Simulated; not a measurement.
# C2Cl2O4Pb2F, PBE: a self-consistent calculation at fixed positions

Program: an electronic-structure code (development build), plane waves with its own PAW datasets. The cell is a crystal's, with a point defect. It was generated, and needn't be a real material.

## Input

Lengths are in Å, energies in eV and positions fractional. Keys for the starting density, mixing and convergence are left out.

```yaml
crystal:
  lattice:
    - [3.235603, 2.892747, -0.146517]
    - [3.201244, -2.85798, 0.162201]
    - [0.90603, 0.498329, -9.528636]
  atoms:
    - { symbol: C, position: [0.642191, 0.355174, 0.494793] }
    - { symbol: C, position: [0.364077, 0.649107, 0.491571] }
    - { symbol: Cl, position: [0.261907, 0.263025, 0.874927] }
    - { symbol: Cl, position: [0.714809, 0.738335, 0.114033] }
    - { symbol: O, position: [0.802731, 0.311468, 0.616512] }
    - { symbol: O, position: [0.690628, 0.210162, 0.379931] }
    - { symbol: O, position: [0.225219, 0.672874, 0.388438] }
    - { symbol: O, position: [0.327649, 0.788906, 0.607437] }
    - { symbol: Pb, position: [0.774011, 0.768825, 0.775495] }
    - { symbol: Pb, position: [0.246808, 0.198576, 0.214947] }
    - { symbol: F, position: [0.263177, 0.281849, 0.639953] }
kpoints:
  mp_grid: { grid: [4, 4, 2], shift: [0.5, 0.5, 0.0] }
magnetization:
  spin_polarized: false
scf:
  occupations: { method: fermi_dirac }
  lower_state_search: "off"
hamiltonian:
  pseudopotentials: { kind: paw }
  xc: pbe
basis:
  ecutwfc: 420
```

## Result

- Free energy: -29547.9772 eV per cell, -2686.1797 eV per atom (its zero depends on the PAW datasets)
- Energy extrapolated to zero smearing: -29547.9023 eV per cell
- Valence electrons: 81
- k-points at the start of the run: 16
- Spin: not polarised

Electrons near each atom are the smooth valence density's integral over a sphere (radii in Å: C 1.06, Cl 1.28, O 0.95, Pb 1.40, F 0.96). The spheres may overlap, only waves up to 11 Å⁻¹ are summed, and the values aren't ionic charges.

| Atom | Electrons |
|---|---|
| C 1 | 4.93 |
| C 2 | 5.68 |
| Cl 3 | 6.18 |
| Cl 4 | 6.19 |
| O 5 | 5.66 |
| O 6 | 5.94 |
| O 7 | 5.99 |
| O 8 | 5.95 |
| Pb 9 | 11.71 |
| Pb 10 | 11.72 |
| F 11 | 6.61 |

Long-wave Fourier components of the smooth valence density, as its integral over the cell times exp(-iG·r), in electrons:

| h k l | d, Å | Re | Im |
|---|---|---|---|
| 0 0 1 | 9.491 | -14.9 | 5.26 |
| 0 0 2 | 4.745 | -10.7 | -6.74 |
| 1 0 0 | 4.274 | -5.81 | -6.33 |
| 0 1 0 | 4.267 | -3.00 | -5.76 |
| 1 0 1 | 4.118 | -3.27 | 5.54 |
| 0 1 -1 | 3.917 | 12.6 | 5.71 |
| 0 1 1 | 3.867 | -1.29 | 0.84 |
| 1 0 -1 | 3.708 | 11.3 | 1.98 |
| 1 0 2 | 3.422 | -7.79 | 1.19 |
| 1 1 0 | 3.205 | -9.08 | -0.29 |
| 0 1 -2 | 3.201 | -2.92 | 2.14 |
| 0 0 3 | 3.163 | -2.54 | 1.28 |
| 0 1 2 | 3.146 | -8.82 | 1.52 |
| 1 1 1 | 3.124 | -19.2 | -6.20 |

This state isn't known to be the ground state.
